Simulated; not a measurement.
# GaV4Se8, r2SCAN: a self-consistent calculation at fixed positions

Program: an electronic-structure code (development build), plane waves with its own PAW datasets. The cell is strained, with displaced atoms. It was generated, and needn't be a real material.

## Input

Lengths are in Å, energies in eV and positions fractional. Keys for the starting density, mixing and convergence are left out.

```yaml
crystal:
  lattice:
    - [-0.05819, 5.127586, 5.201104]
    - [5.078448, -0.001001, 5.143914]
    - [5.177654, 5.169602, -0.100207]
  atoms:
    - { symbol: Ga, position: [0.016761, 0.002166, 0.993308] }
    - { symbol: V, position: [0.605916, 0.605774, 0.585804] }
    - { symbol: V, position: [0.188285, 0.588998, 0.615076] }
    - { symbol: V, position: [0.604393, 0.592559, 0.1817] }
    - { symbol: V, position: [0.603216, 0.185661, 0.630046] }
    - { symbol: Se, position: [0.371132, 0.382135, 0.354557] }
    - { symbol: Se, position: [0.891738, 0.375313, 0.370902] }
    - { symbol: Se, position: [0.373531, 0.354292, 0.896175] }
    - { symbol: Se, position: [0.362772, 0.903142, 0.359848] }
    - { symbol: Se, position: [0.860508, 0.861289, 0.856183] }
    - { symbol: Se, position: [0.414479, 0.866453, 0.862697] }
    - { symbol: Se, position: [0.852818, 0.86409, 0.402027] }
    - { symbol: Se, position: [0.852706, 0.404871, 0.88272] }
kpoints:
  mp_grid: { grid: [3, 3, 3], shift: [0.5, 0.5, 0.0] }
magnetization:
  spin_polarized: false
scf:
  occupations: { method: gaussian, width: 0.0213 }
  lower_state_search: "off"
hamiltonian:
  pseudopotentials: { kind: paw }
  xc: r2scan
basis:
  ecutwfc: 500
```

## Result

- Free energy: -59293.1528 eV per cell, -4561.0118 eV per atom (its zero depends on the PAW datasets)
- Energy extrapolated to zero smearing: -59293.1500 eV per cell
- Valence electrons: 193
- k-points at the start of the run: 14
- Spin: not polarised

Electrons near each atom are the smooth valence density's integral over a sphere (radii in Å: Ga 1.40, V 1.40, Se 1.40). The spheres may overlap, only waves up to 11 Å⁻¹ are summed, and the values aren't ionic charges.

| Atom | Electrons |
|---|---|
| Ga 1 | 12.07 |
| V 2 | 12.11 |
| V 3 | 12.04 |
| V 4 | 12.18 |
| V 5 | 12.18 |
| Se 6 | 15.13 |
| Se 7 | 15.16 |
| Se 8 | 15.19 |
| Se 9 | 15.05 |
| Se 10 | 15.10 |
| Se 11 | 15.10 |
| Se 12 | 15.02 |
| Se 13 | 15.12 |

Long-wave Fourier components of the smooth valence density, as its integral over the cell times exp(-iG·r), in electrons:

| h k l | d, Å | Re | Im |
|---|---|---|---|
| 0 0 1 | 6.069 | -9.11 | 11.2 |
| 1 0 0 | 6.004 | -15.2 | 13.2 |
| 0 1 0 | 5.917 | -13.3 | 10.0 |
| 1 1 1 | 5.916 | -14.6 | -13.5 |
| 1 1 0 | 5.221 | 8.71 | -1.10 |
| 0 1 1 | 5.155 | 12.3 | 0.45 |
| 1 0 1 | 5.149 | 8.09 | -1.23 |
| 1 0 -1 | 3.725 | 12.8 | -0.76 |
| 0 1 -1 | 3.681 | 12.7 | -6.20 |
| 1 1 2 | 3.657 | 13.8 | -12.9 |
| 2 1 1 | 3.651 | 14.2 | 1.26 |
| 1 -1 0 | 3.629 | 14.2 | -2.58 |
| 1 2 1 | 3.614 | 14.5 | 3.74 |
| 1 1 -1 | 3.177 | 20.9 | -9.96 |

This state isn't known to be the ground state.
